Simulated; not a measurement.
# Ta2C2, revPBE: a self-consistent calculation at fixed positions

Program: an electronic-structure code (development build), plane waves with its own PAW datasets. The cell is strained, with displaced atoms. It was generated, and needn't be a real material.

## Input

Lengths are in Å, energies in eV and positions fractional. Keys for the starting density, mixing and convergence are left out.

```yaml
crystal:
  lattice:
    - [-2.257437, 4.401075, 2.270075]
    - [2.219419, -0.021661, 2.275377]
    - [2.207264, 2.180204, -0.009506]
  atoms:
    - { symbol: Ta, position: [0.987479, 0.01249, 0.998267] }
    - { symbol: Ta, position: [0.473604, 0.581789, 0.984239] }
    - { symbol: C, position: [0.222072, 0.757698, 0.541263] }
    - { symbol: C, position: [0.728216, 0.358804, 0.456903] }
kpoints:
  mp_grid: { grid: [4, 7, 7], shift: [0.0, 0.5, 0.0] }
magnetization:
  spin_polarized: false
scf:
  occupations: { method: gaussian, width: 0.0551 }
  lower_state_search: "off"
hamiltonian:
  pseudopotentials: { kind: paw }
  xc: revpbe
basis:
  ecutwfc: 420
```

## Result

- Free energy: -20387.8836 eV per cell, -5096.9709 eV per atom (its zero depends on the PAW datasets)
- Energy extrapolated to zero smearing: -20387.8825 eV per cell
- Valence electrons: 34
- k-points at the start of the run: 99
- Spin: not polarised

Electrons near each atom are the smooth valence density's integral over a sphere (radii in Å: Ta 1.40, C 1.06). The spheres may overlap, only waves up to 11 Å⁻¹ are summed, and the values aren't ionic charges.

| Atom | Electrons |
|---|---|
| Ta 1 | 11.66 |
| Ta 2 | 11.62 |
| C 3 | 4.16 |
| C 4 | 4.06 |

Long-wave Fourier components of the smooth valence density, as its integral over the cell times exp(-iG·r), in electrons:

| h k l | d, Å | Re | Im |
|---|---|---|---|
| 1 0 0 | 5.174 | 0.24 | -0.85 |
| 0 1 0 | 2.738 | -0.56 | 2.99 |
| 0 1 1 | 2.670 | 0.69 | 1.85 |
| 1 0 1 | 2.654 | 1.22 | -0.81 |
| 1 -1 0 | 2.591 | 6.19 | 2.28 |
| 2 0 0 | 2.587 | 6.58 | 1.35 |
| 0 0 1 | 2.572 | 6.82 | 0.57 |
| 1 1 1 | 2.557 | 6.58 | -0.43 |
| 1 1 0 | 2.279 | 11.7 | -2.17 |
| 1 -1 -1 | 2.223 | 10.4 | 4.47 |
| 2 0 1 | 2.196 | 10.6 | 3.32 |
| 1 0 -1 | 2.062 | -0.80 | -0.10 |
| 2 -1 0 | 2.045 | 1.73 | -1.38 |
| 2 1 1 | 2.040 | -0.24 | 0.65 |

This state isn't known to be the ground state.
